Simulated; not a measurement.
# In, PBE: a self-consistent calculation at fixed positions

Program: an electronic-structure code (development build), plane waves with its own PAW datasets. The system is an isolated atom, molecule or cluster in a periodic box.

## Input

Lengths are in Å, energies in eV and positions fractional. Keys for the starting density, mixing and convergence are left out.

```yaml
crystal:
  lattice:
    - [9.468357, 0.0, 0.0]
    - [0.0, 6.917243, 0.0]
    - [0.0, 0.0, 6.155532]
  atoms:
    - { symbol: In, position: [0.980672, 0.719493, 0.433281] }
kpoints:
  mp_grid: { grid: [1, 1, 1], shift: [0.0, 0.0, 0.0] }
magnetization:
  spin_polarized: false
scf:
  occupations: { method: fermi_dirac }
  lower_state_search: "off"
hamiltonian:
  pseudopotentials: { kind: paw }
  xc: pbe
basis:
  ecutwfc: 420
```

## Result

- Free energy: -5595.5808 eV per cell, -5595.5808 eV per atom (its zero depends on the PAW datasets)
- Energy extrapolated to zero smearing: -5595.4736 eV per cell
- Valence electrons: 13
- k-points at the start of the run: 1
- Spin: not polarised

Electrons near each atom are the smooth valence density's integral over a sphere (radii in Å: In 1.40). The spheres may overlap, only waves up to 11 Å⁻¹ are summed, and the values aren't ionic charges.

| Atom | Electrons |
|---|---|
| In 1 | 11.22 |

Long-wave Fourier components of the smooth valence density, as its integral over the cell times exp(-iG·r), in electrons:

| h k l | d, Å | Re | Im |
|---|---|---|---|
| 1 0 0 | 9.468 | 11.9 | 1.45 |
| 0 1 0 | 6.917 | -2.18 | 11.2 |
| 0 0 1 | 6.155 | -10.2 | -4.54 |
| 1 1 0 | 5.585 | -3.29 | 10.2 |
| 1 -1 0 | 5.585 | -0.75 | -10.7 |
| 1 0 1 | 5.161 | -8.95 | -5.37 |
| 1 0 -1 | 5.161 | -9.98 | 3.06 |
| 2 0 0 | 4.734 | 9.49 | 2.35 |
| 0 1 1 | 4.598 | 5.75 | -8.21 |
| 0 1 -1 | 4.598 | -2.26 | -9.76 |
| 1 1 1 | 4.136 | 6.32 | -7.03 |
| 1 1 -1 | 4.136 | -1.00 | -9.40 |
| 1 -1 1 | 4.136 | -3.23 | 8.88 |
| 1 -1 -1 | 4.136 | 4.44 | 8.35 |

This state isn't known to be the ground state.
